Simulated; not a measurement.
# BaY2NiO5, a composed functional: a self-consistent calculation at fixed positions

Program: an electronic-structure code (development build), plane waves with its own PAW datasets. The cell is strained, with displaced atoms. It was generated, and needn't be a real material.

## Input

Lengths are in Å, energies in eV and positions fractional. Keys for the starting density, mixing and convergence are left out.

```yaml
crystal:
  lattice:
    - [-0.052873, 5.892587, -0.057545]
    - [3.757358, -0.034518, -0.038298]
    - [1.909894, 2.985586, -5.626343]
  atoms:
    - { symbol: Ba, position: [0.50348, 0.024984, 0.991574] }
    - { symbol: "Y", position: [0.162874, 0.178593, 0.613838] }
    - { symbol: "Y", position: [0.797447, 0.813987, 0.401175] }
    - { symbol: Ni, position: [0.999793, 0.447813, 0.003058] }
    - { symbol: O, position: [0.3773, 0.63822, 0.708552] }
    - { symbol: O, position: [0.895033, 0.634254, 0.732693] }
    - { symbol: O, position: [0.624782, 0.360356, 0.279216] }
    - { symbol: O, position: [0.098818, 0.383587, 0.311343] }
    - { symbol: O, position: [0.957017, 0.976413, 0.005601] }
kpoints:
  mp_grid: { grid: [2, 3, 2], shift: [0, 0, 0] }
magnetization:
  spin_polarized: false
scf:
  occupations: { method: gaussian, width: 0.0297 }
hamiltonian:
  pseudopotentials: { kind: paw }
  xc: { preset: r2scan0, exx: 0.341 }
basis:
  ecutwfc: 500
```

## Result

The hybrid ran on the mesh above. Its free energy and density were then corrected to a 4×5×3 mesh, by adding the change that an r2SCAN run showed between the two meshes.

- Free energy: -22377.7129 eV per cell, -2486.4125 eV per atom (its zero depends on the PAW datasets)
- Valence electrons: 80
- k-points at the start of the run: 8
- Spin: not polarised

Electrons near each atom are the smooth valence density's integral over a sphere (radii in Å: Ba 1.40, Y 1.40, Ni 1.38, O 0.95). The spheres may overlap, only waves up to 11 Å⁻¹ are summed, and the values aren't ionic charges.

| Atom | Electrons |
|---|---|
| Ba 1 | 7.36 |
| Y 2 | 9.02 |
| Y 3 | 8.89 |
| Ni 4 | 18.22 |
| O 5 | 5.72 |
| O 6 | 5.77 |
| O 7 | 5.70 |
| O 8 | 5.75 |
| O 9 | 5.91 |

Long-wave Fourier components of the smooth valence density, as its integral over the cell times exp(-iG·r), in electrons:

| h k l | d, Å | Re | Im |
|---|---|---|---|
| 0 0 1 | 5.577 | 10.5 | 0.76 |
| 1 0 1 | 5.253 | 19.6 | 2.51 |
| 1 0 0 | 5.166 | 22.5 | 2.70 |
| 0 1 1 | 3.582 | -12.7 | -3.64 |
| 0 1 0 | 3.538 | -12.9 | -4.17 |
| 1 -1 0 | 3.194 | -3.07 | 5.61 |
| 1 0 2 | 3.173 | 5.12 | 1.05 |
| 1 1 1 | 3.141 | -1.79 | -1.13 |
| 1 0 -1 | 3.116 | 3.52 | 1.11 |
| 2 0 1 | 2.946 | 12.4 | 4.72 |
| 0 0 2 | 2.788 | 7.22 | 0.78 |
| 1 -1 -1 | 2.780 | -18.0 | 1.13 |
| 1 1 2 | 2.770 | -20.1 | -5.62 |
| 1 -1 1 | 2.764 | -17.8 | 3.15 |

This state isn't known to be the ground state.
